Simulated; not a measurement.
# Pd2O7SrLi2, BLYP: a self-consistent calculation at fixed positions

Program: an electronic-structure code (development build), plane waves with its own PAW datasets. The cell is a known structure type with other elements put in, at an estimated volume. It was generated, and needn't be a real material.

## Input

Lengths are in Å, energies in eV and positions fractional. Keys for the starting density, mixing and convergence are left out.

```yaml
crystal:
  lattice:
    - [0.0, 3.94238626, 0.0]
    - [3.94238626, 0.0, 0.0]
    - [1.97119313, 1.97119313, -9.08268954]
  atoms:
    - { symbol: Pd, position: [0.38532, 0.38532, 0.22936], spin: 1.0 }
    - { symbol: Pd, position: [0.61468, 0.61468, 0.77064], spin: 1.0 }
    - { symbol: O, position: [0.2817, 0.2817, 0.4366] }
    - { symbol: O, position: [0.7183, 0.7183, 0.5634] }
    - { symbol: O, position: [0.6014, 0.1014, 0.7972] }
    - { symbol: O, position: [0.1014, 0.6014, 0.7972] }
    - { symbol: O, position: [0.3986, 0.8986, 0.2028] }
    - { symbol: O, position: [0.8986, 0.3986, 0.2028] }
    - { symbol: Sr, position: [0.0, 0.0, 0.0] }
    - { symbol: O, position: [0.5, 0.5, 0.0] }
    - { symbol: Li, position: [0.75, 0.25, 0.5] }
    - { symbol: Li, position: [0.25, 0.75, 0.5] }
kpoints:
  mp_grid: { grid: [5, 5, 2], shift: [0.0, 0.0, 0.0] }
magnetization:
  spin_polarized: true
scf:
  occupations: { method: fermi_dirac, width: 0.0423 }
hamiltonian:
  pseudopotentials: { kind: paw }
  xc: blyp
basis:
  ecutwfc: 420
```

## Result

- Free energy: -21922.8770 eV per cell, -1826.9064 eV per atom (its zero depends on the PAW datasets)
- Energy extrapolated to zero smearing: -21922.8466 eV per cell
- Valence electrons: 94
- k-points at the start of the run: 18
- Spin: collinear
- Total spin moment of the cell: about 2.2 μB

Electrons near each atom are the smooth valence density's integral over a sphere (radii in Å: Pd 1.40, O 0.95, Sr 1.40, Li 1.40). The spheres may overlap, only waves up to 11 Å⁻¹ are summed, and the values aren't ionic charges. The spin moments are the program's own, from other spheres that don't overlap.

| Atom | Electrons | Spin moment, μB |
|---|---|---|
| Pd 1 | 17.90 | 0.26 |
| Pd 2 | 17.90 | 0.26 |
| O 3 | 5.64 | 0.16 |
| O 4 | 5.64 | 0.16 |
| O 5 | 5.61 | 0.20 |
| O 6 | 5.61 | 0.20 |
| O 7 | 5.61 | 0.20 |
| O 8 | 5.61 | 0.20 |
| Sr 9 | 8.06 | 0.01 |
| O 10 | 5.60 | 0.25 |
| Li 11 | 3.21 | 0.00 |
| Li 12 | 3.21 | 0.00 |

Long-wave Fourier components of the smooth valence density, as its integral over the cell times exp(-iG·r), in electrons:

| h k l | d, Å | Re | Im |
|---|---|---|---|
| 0 0 1 | 9.083 | 9.70 | 0.00 |
| 0 0 2 | 4.541 | -21.2 | 0.00 |
| 0 1 0 | 3.853 | -21.1 | 0.00 |
| 0 1 1 | 3.853 | -21.1 | 0.00 |
| 1 0 0 | 3.853 | -21.1 | 0.00 |
| 1 0 1 | 3.853 | -21.1 | 0.00 |
| 0 1 2 | 3.304 | 19.3 | 0.00 |
| 0 1 -1 | 3.304 | 19.3 | 0.00 |
| 1 0 2 | 3.304 | 19.3 | 0.00 |
| 1 0 -1 | 3.304 | 19.3 | 0.00 |
| 0 0 3 | 3.028 | -20.5 | 0.00 |
| 1 1 1 | 2.788 | 17.8 | 0.00 |
| 1 -1 0 | 2.788 | 17.8 | 0.00 |
| 0 1 3 | 2.672 | 11.3 | 0.00 |

This state isn't known to be the ground state.
